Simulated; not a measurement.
# Ir2Ba2O6F, r2SCAN: a self-consistent calculation at fixed positions

Program: an electronic-structure code (development build), plane waves with its own PAW datasets. The cell is a crystal's, with a point defect. It was generated, and needn't be a real material.

## Input

Lengths are in Å, energies in eV and positions fractional. Keys for the starting density, mixing and convergence are left out.

```yaml
crystal:
  lattice:
    - [4.190943, -0.007695, -4.20245]
    - [0.002529, 4.204776, 0.010224]
    - [4.208127, 0.012753, 4.219633]
  atoms:
    - { symbol: Ir, position: [0.027147, 0.039758, 0.989142] }
    - { symbol: Ir, position: [0.465642, 0.982146, 0.503551] }
    - { symbol: Ba, position: [0.991521, 0.484865, 0.502446] }
    - { symbol: Ba, position: [0.515103, 0.50424, 0.007252] }
    - { symbol: O, position: [0.262329, 0.993742, 0.273027] }
    - { symbol: O, position: [0.729759, 0.971664, 0.738181] }
    - { symbol: O, position: [0.023619, 0.505022, 0.987278] }
    - { symbol: O, position: [0.49471, 0.482401, 0.491567] }
    - { symbol: O, position: [0.235513, 0.026774, 0.745037] }
    - { symbol: O, position: [0.756466, 0.991443, 0.249156] }
    - { symbol: F, position: [0.376945, 0.290449, 0.380818] }
kpoints:
  mp_grid: { grid: [3, 4, 3], shift: [0.0, 0.5, 0.5] }
magnetization:
  spin_polarized: false
scf:
  occupations: { method: fermi_dirac }
  lower_state_search: "off"
hamiltonian:
  pseudopotentials: { kind: paw }
  xc: r2scan
total_charge: 1
basis:
  ecutwfc: 500
```

## Result

- Free energy: -40043.8468 eV per cell, -3640.3497 eV per atom (its zero depends on the PAW datasets)
- Energy extrapolated to zero smearing: -40043.7254 eV per cell
- Valence electrons: 96
- k-points at the start of the run: 18
- Spin: not polarised

Electrons near each atom are the smooth valence density's integral over a sphere (radii in Å: Ir 1.40, Ba 1.40, O 0.95, F 0.96). The spheres may overlap, only waves up to 11 Å⁻¹ are summed, and the values aren't ionic charges.

| Atom | Electrons |
|---|---|
| Ir 1 | 15.84 |
| Ir 2 | 17.64 |
| Ba 3 | 7.33 |
| Ba 4 | 7.32 |
| O 5 | 5.88 |
| O 6 | 5.57 |
| O 7 | 5.63 |
| O 8 | 6.16 |
| O 9 | 5.74 |
| O 10 | 5.54 |
| F 11 | 7.74 |

Long-wave Fourier components of the smooth valence density, as its integral over the cell times exp(-iG·r), in electrons:

| h k l | d, Å | Re | Im |
|---|---|---|---|
| 0 0 1 | 5.959 | -5.93 | -3.07 |
| 1 0 0 | 5.935 | -4.69 | -9.78 |
| 1 0 -1 | 4.211 | 29.2 | -0.72 |
| 0 1 0 | 4.205 | 22.6 | -7.60 |
| 1 0 1 | 4.199 | 24.5 | 8.16 |
| 0 1 1 | 3.443 | -3.72 | 2.86 |
| 1 -1 0 | 3.435 | 5.90 | -2.78 |
| 0 1 -1 | 3.429 | 2.33 | -0.68 |
| 1 1 0 | 3.427 | -5.31 | -2.94 |
| 1 -1 -1 | 2.983 | 16.1 | 6.58 |
| 0 0 2 | 2.980 | 17.5 | 7.06 |
| 1 1 1 | 2.973 | 21.4 | -3.42 |
| 1 -1 1 | 2.970 | 12.1 | 2.86 |
| 1 1 -1 | 2.968 | 14.3 | -3.23 |

This state isn't known to be the ground state.
